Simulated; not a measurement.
# AgO2Fe, a composed functional: a self-consistent calculation at fixed positions

Program: an electronic-structure code (development build), plane waves with its own PAW datasets. The cell matches entry 4331398 of the Crystallography Open Database, at 1.036 times its volume per atom.

## Input

Lengths are in Å, energies in eV and positions fractional. Keys for the starting density, mixing and convergence are left out.

```yaml
crystal:
  lattice:
    - [3.07524, 0.0, 0.0]
    - [-1.53762, 2.663239, 0.0]
    - [-1.53762, 0.887743, 6.27036]
  atoms:
    - { symbol: Ag, position: [0.0, 0.0, 0.0] }
    - { symbol: O, position: [0.1112, 0.8888, 0.3336] }
    - { symbol: O, position: [0.8888, 0.1112, 0.6664] }
    - { symbol: Fe, position: [0.5, 0.5, 0.5], spin: 4.0 }
kpoints:
  mp_grid: { grid: [7, 7, 3], shift: [0, 0, 0] }
magnetization:
  spin_polarized: true
scf:
  occupations: { method: cold, width: 0.1167 }
hamiltonian:
  pseudopotentials: { kind: paw }
  xc: { exchange: pbesol, correlation: pbesol, exx: { coeff: 0.217 } }
basis:
  ecutwfc: 420
```

## Result

- Free energy: -13120.7830 eV per cell, -3280.1958 eV per atom (its zero depends on the PAW datasets)
- Energy extrapolated to zero smearing: -13120.7830 eV per cell
- Valence electrons: 47
- k-points at the start of the run: 44
- Spin: collinear
- Total spin moment of the cell: about 5.0 μB

Electrons near each atom are the smooth valence density's integral over a sphere (radii in Å: Ag 1.40, O 0.95, Fe 1.40). The spheres may overlap, only waves up to 11 Å⁻¹ are summed, and the values aren't ionic charges. The spin moments are the program's own, from other spheres that don't overlap.

| Atom | Electrons | Spin moment, μB |
|---|---|---|
| Ag 1 | 18.11 | 0.03 |
| O 2 | 5.71 | 0.30 |
| O 3 | 5.71 | 0.30 |
| Fe 4 | 15.55 | 4.04 |

Long-wave Fourier components of the smooth valence density, as its integral over the cell times exp(-iG·r), in electrons:

| h k l | d, Å | Re | Im |
|---|---|---|---|
| 0 0 1 | 6.270 | -3.00 | 0.00 |
| 0 0 2 | 3.135 | 19.9 | 0.00 |
| 0 1 0 | 2.637 | 7.33 | 0.00 |
| 1 0 0 | 2.637 | 7.33 | 0.00 |
| 1 -1 -1 | 2.637 | 7.33 | 0.00 |
| 0 1 1 | 2.562 | 22.5 | 0.00 |
| 1 0 -1 | 2.562 | 22.5 | 0.00 |
| 1 -1 0 | 2.562 | 22.5 | 0.00 |
| 0 1 -1 | 2.317 | 12.7 | 0.00 |
| 1 0 1 | 2.317 | 12.7 | 0.00 |
| 1 -1 -2 | 2.317 | 12.7 | 0.00 |
| 1 0 -2 | 2.174 | -5.89 | 0.00 |
| 1 -1 1 | 2.174 | -5.89 | 0.00 |
| 0 1 2 | 2.174 | -5.89 | 0.00 |

This state isn't known to be the ground state.
